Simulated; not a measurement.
# O4Se4TiPb4, revPBE: a self-consistent calculation at fixed positions

Program: an electronic-structure code (development build), plane waves with its own PAW datasets. The cell is a known structure type with other elements put in, at an estimated volume. It was generated, and needn't be a real material.

## Input

Lengths are in Å, energies in eV and positions fractional. Keys for the starting density, mixing and convergence are left out.

```yaml
crystal:
  lattice:
    - [0.0, 3.80238776, 0.0]
    - [7.98076735, -1.90119338, 0.0]
    - [-3.4589386, 1.90119338, -8.66086958]
  atoms:
    - { symbol: O, position: [0.3163, 0.0413, 0.4087] }
    - { symbol: O, position: [0.6837, 0.9587, 0.5913] }
    - { symbol: Se, position: [0.62365, 0.2313, 0.984] }
    - { symbol: Se, position: [0.37635, 0.7687, 0.016] }
    - { symbol: Se, position: [0.11553, 0.59926, 0.3682] }
    - { symbol: Se, position: [0.88447, 0.40074, 0.6318] }
    - { symbol: Ti, position: [0.0, 0.0, 0.0] }
    - { symbol: Pb, position: [0.47535, 0.28148, 0.33078] }
    - { symbol: Pb, position: [0.52465, 0.71852, 0.66922] }
    - { symbol: O, position: [0.949, 0.1179, 0.2199] }
    - { symbol: O, position: [0.051, 0.8821, 0.7801] }
    - { symbol: Pb, position: [0.77623, 0.87726, 0.3248] }
    - { symbol: Pb, position: [0.22377, 0.12274, 0.6752] }
kpoints:
  mp_grid: { grid: [5, 3, 2], shift: [0.0, 0.0, 0.5] }
magnetization:
  spin_polarized: false
scf:
  occupations: { method: fermi_dirac }
  lower_state_search: "off"
hamiltonian:
  pseudopotentials: { kind: paw }
  xc: revpbe
basis:
  ecutwfc: 420
```

## Result

- Free energy: -74340.5800 eV per cell, -5718.5062 eV per atom (its zero depends on the PAW datasets)
- Energy extrapolated to zero smearing: -74340.4396 eV per cell
- Valence electrons: 156
- k-points at the start of the run: 15
- Spin: not polarised

Electrons near each atom are the smooth valence density's integral over a sphere (radii in Å: O 0.95, Se 1.40, Ti 1.40, Pb 1.40). The spheres may overlap, only waves up to 11 Å⁻¹ are summed, and the values aren't ionic charges.

| Atom | Electrons |
|---|---|
| O 1 | 5.64 |
| O 2 | 5.64 |
| Se 3 | 14.96 |
| Se 4 | 14.96 |
| Se 5 | 14.85 |
| Se 6 | 14.85 |
| Ti 7 | 11.23 |
| Pb 8 | 11.93 |
| Pb 9 | 11.93 |
| O 10 | 5.69 |
| O 11 | 5.69 |
| Pb 12 | 11.94 |
| Pb 13 | 11.94 |

Long-wave Fourier components of the smooth valence density, as its integral over the cell times exp(-iG·r), in electrons:

| h k l | d, Å | Re | Im |
|---|---|---|---|
| 0 0 1 | 8.661 | -10.7 | 0.00 |
| 0 1 0 | 7.412 | 22.4 | 0.00 |
| 0 1 -1 | 7.075 | 16.3 | 0.00 |
| 0 1 1 | 4.817 | 16.2 | 0.00 |
| 0 1 -2 | 4.545 | 9.43 | 0.00 |
| 0 0 2 | 4.330 | 4.86 | 0.00 |
| 0 2 -1 | 3.983 | -13.7 | 0.00 |
| 0 2 0 | 3.706 | -14.3 | 0.00 |
| 1 0 0 | 3.672 | -0.23 | 0.00 |
| 1 -1 1 | 3.672 | -0.23 | 0.00 |
| 0 2 -2 | 3.537 | -9.58 | 0.00 |
| 1 0 1 | 3.537 | -11.3 | 0.00 |
| 1 -1 0 | 3.537 | -11.3 | 0.00 |
| 0 1 2 | 3.251 | -0.55 | 0.00 |

This state isn't known to be the ground state.
